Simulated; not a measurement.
# GaNb4S8, a composed functional: a self-consistent calculation at fixed positions

Program: an electronic-structure code (development build), plane waves with its own PAW datasets. The cell matches entry 4100183 of the Crystallography Open Database, at 1.029 times its volume per atom.

## Input

Lengths are in Å, energies in eV and positions fractional. Keys for the starting density, mixing and convergence are left out.

```yaml
crystal:
  lattice:
    - [0.0, 5.040937, 5.040937]
    - [5.040937, 0.0, 5.040937]
    - [5.040937, 5.040937, 0.0]
  atoms:
    - { symbol: Ga, position: [0.0, 0.0, 0.0] }
    - { symbol: Nb, position: [0.60535, 0.60535, 0.60535] }
    - { symbol: Nb, position: [0.18395, 0.60535, 0.60535] }
    - { symbol: Nb, position: [0.60535, 0.60535, 0.18395] }
    - { symbol: Nb, position: [0.60535, 0.18395, 0.60535] }
    - { symbol: S, position: [0.36717, 0.36717, 0.36717] }
    - { symbol: S, position: [0.89849, 0.36717, 0.36717] }
    - { symbol: S, position: [0.36717, 0.36717, 0.89849] }
    - { symbol: S, position: [0.36717, 0.89849, 0.36717] }
    - { symbol: S, position: [0.86705, 0.86705, 0.86705] }
    - { symbol: S, position: [0.39885, 0.86705, 0.86705] }
    - { symbol: S, position: [0.86705, 0.86705, 0.39885] }
    - { symbol: S, position: [0.86705, 0.39885, 0.86705] }
kpoints:
  mp_grid: { grid: [3, 3, 3], shift: [0.0, 0.0, 0.0] }
magnetization:
  spin_polarized: false
scf:
  occupations: { method: fermi_dirac, width: 0.0886 }
  lower_state_search: "off"
hamiltonian:
  pseudopotentials: { kind: paw }
  xc: { exchange: r2scan, correlation: pbesol }
basis:
  ecutwfc: 500
```

## Result

- Free energy: -29363.2805 eV per cell, -2258.7139 eV per atom (its zero depends on the PAW datasets)
- Energy extrapolated to zero smearing: -29363.2044 eV per cell
- Valence electrons: 113
- k-points at the start of the run: 4
- Spin: not polarised

Electrons near each atom are the smooth valence density's integral over a sphere (radii in Å: Ga 1.40, Nb 1.40, S 1.32). The spheres may overlap, only waves up to 11 Å⁻¹ are summed, and the values aren't ionic charges.

| Atom | Electrons |
|---|---|
| Ga 1 | 12.14 |
| Nb 2 | 11.36 |
| Nb 3 | 11.36 |
| Nb 4 | 11.36 |
| Nb 5 | 11.36 |
| S 6 | 5.53 |
| S 7 | 5.53 |
| S 8 | 5.53 |
| S 9 | 5.53 |
| S 10 | 5.47 |
| S 11 | 5.47 |
| S 12 | 5.47 |
| S 13 | 5.47 |

Long-wave Fourier components of the smooth valence density, as its integral over the cell times exp(-iG·r), in electrons:

| h k l | d, Å | Re | Im |
|---|---|---|---|
| 0 0 1 | 5.821 | -9.47 | 9.76 |
| 0 1 0 | 5.821 | -9.47 | 9.76 |
| 1 0 0 | 5.821 | -9.47 | 9.76 |
| 1 1 1 | 5.821 | -9.47 | -9.76 |
| 0 1 1 | 5.041 | 17.4 | 0.00 |
| 1 0 1 | 5.041 | 17.4 | 0.00 |
| 1 1 0 | 5.041 | 17.4 | 0.00 |
| 0 1 -1 | 3.564 | 11.9 | 0.00 |
| 1 0 -1 | 3.564 | 11.9 | 0.00 |
| 1 1 2 | 3.564 | 11.9 | 0.00 |
| 1 2 1 | 3.564 | 11.9 | 0.00 |
| 1 -1 0 | 3.564 | 11.9 | 0.00 |
| 2 1 1 | 3.564 | 11.9 | 0.00 |
| 0 1 2 | 3.040 | 15.8 | 9.44 |

This state isn't known to be the ground state.
